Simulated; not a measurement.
# Si2Rh2Tb, PBE: a self-consistent calculation at fixed positions

Program: an electronic-structure code (development build), plane waves with its own PAW datasets. The cell is a known structure type with other elements put in, then strained and with its atoms displaced. It was generated, and needn't be a real material.

## Input

Lengths are in Å, energies in eV and positions fractional. Keys for the starting density, mixing and convergence are left out.

```yaml
crystal:
  lattice:
    - [-0.057519, 4.026057, -0.021656]
    - [3.999666, -0.057519, -0.009452]
    - [1.982182, 2.009721, -4.726235]
  atoms:
    - { symbol: Si, position: [0.391406, 0.37153, 0.229684] }
    - { symbol: Si, position: [0.61102, 0.608983, 0.756293] }
    - { symbol: Rh, position: [0.742683, 0.232766, 0.503984] }
    - { symbol: Rh, position: [0.280159, 0.753326, 0.492695] }
    - { symbol: Tb, position: [0.998123, 8.2e-05, 0.989896] }
kpoints:
  mp_grid: { grid: [5, 5, 4], shift: [0.0, 0.0, 0.5] }
magnetization:
  spin_polarized: true
scf:
  occupations: { method: gaussian, width: 0.2926 }
hamiltonian:
  pseudopotentials: { kind: paw }
  xc: pbe
basis:
  ecutwfc: 420
```

## Result

- Free energy: -24026.1011 eV per cell, -4805.2202 eV per atom (its zero depends on the PAW datasets)
- Energy extrapolated to zero smearing: -24025.9683 eV per cell
- Valence electrons: 61
- k-points at the start of the run: 50
- Spin: collinear
- Total spin moment of the cell: about 6.0 μB

Electrons near each atom are the smooth valence density's integral over a sphere (radii in Å: Si 1.40, Rh 1.40, Tb 1.40). The spheres may overlap, only waves up to 11 Å⁻¹ are summed, and the values aren't ionic charges. The spin moments are the program's own, from other spheres that don't overlap.

| Atom | Electrons | Spin moment, μB |
|---|---|---|
| Si 1 | 4.15 | -0.01 |
| Si 2 | 4.28 | -0.01 |
| Rh 3 | 16.74 | 0.02 |
| Rh 4 | 16.75 | 0.02 |
| Tb 5 | 16.86 | 5.90 |

Long-wave Fourier components of the smooth valence density, as its integral over the cell times exp(-iG·r), in electrons:

| h k l | d, Å | Re | Im |
|---|---|---|---|
| 0 0 1 | 4.710 | -12.4 | 0.69 |
| 1 0 1 | 3.716 | 12.9 | 0.79 |
| 0 1 1 | 3.687 | 9.95 | 0.52 |
| 1 0 0 | 3.687 | 7.63 | 0.39 |
| 0 1 0 | 3.674 | 12.3 | -0.10 |
| 1 -1 0 | 2.878 | -7.48 | 2.40 |
| 1 1 1 | 2.797 | -7.37 | 1.36 |
| 1 0 2 | 2.489 | 9.53 | 1.46 |
| 0 1 2 | 2.476 | 10.1 | 1.31 |
| 0 1 -1 | 2.464 | 8.49 | -0.67 |
| 1 0 -1 | 2.463 | 12.9 | -0.74 |
| 1 -1 1 | 2.461 | 27.1 | -1.12 |
| 1 -1 -1 | 2.451 | 27.0 | -2.71 |
| 1 1 2 | 2.417 | 26.5 | 1.17 |

This state isn't known to be the ground state. An open f shell has many self-consistent states, and a run often ends in a higher one.
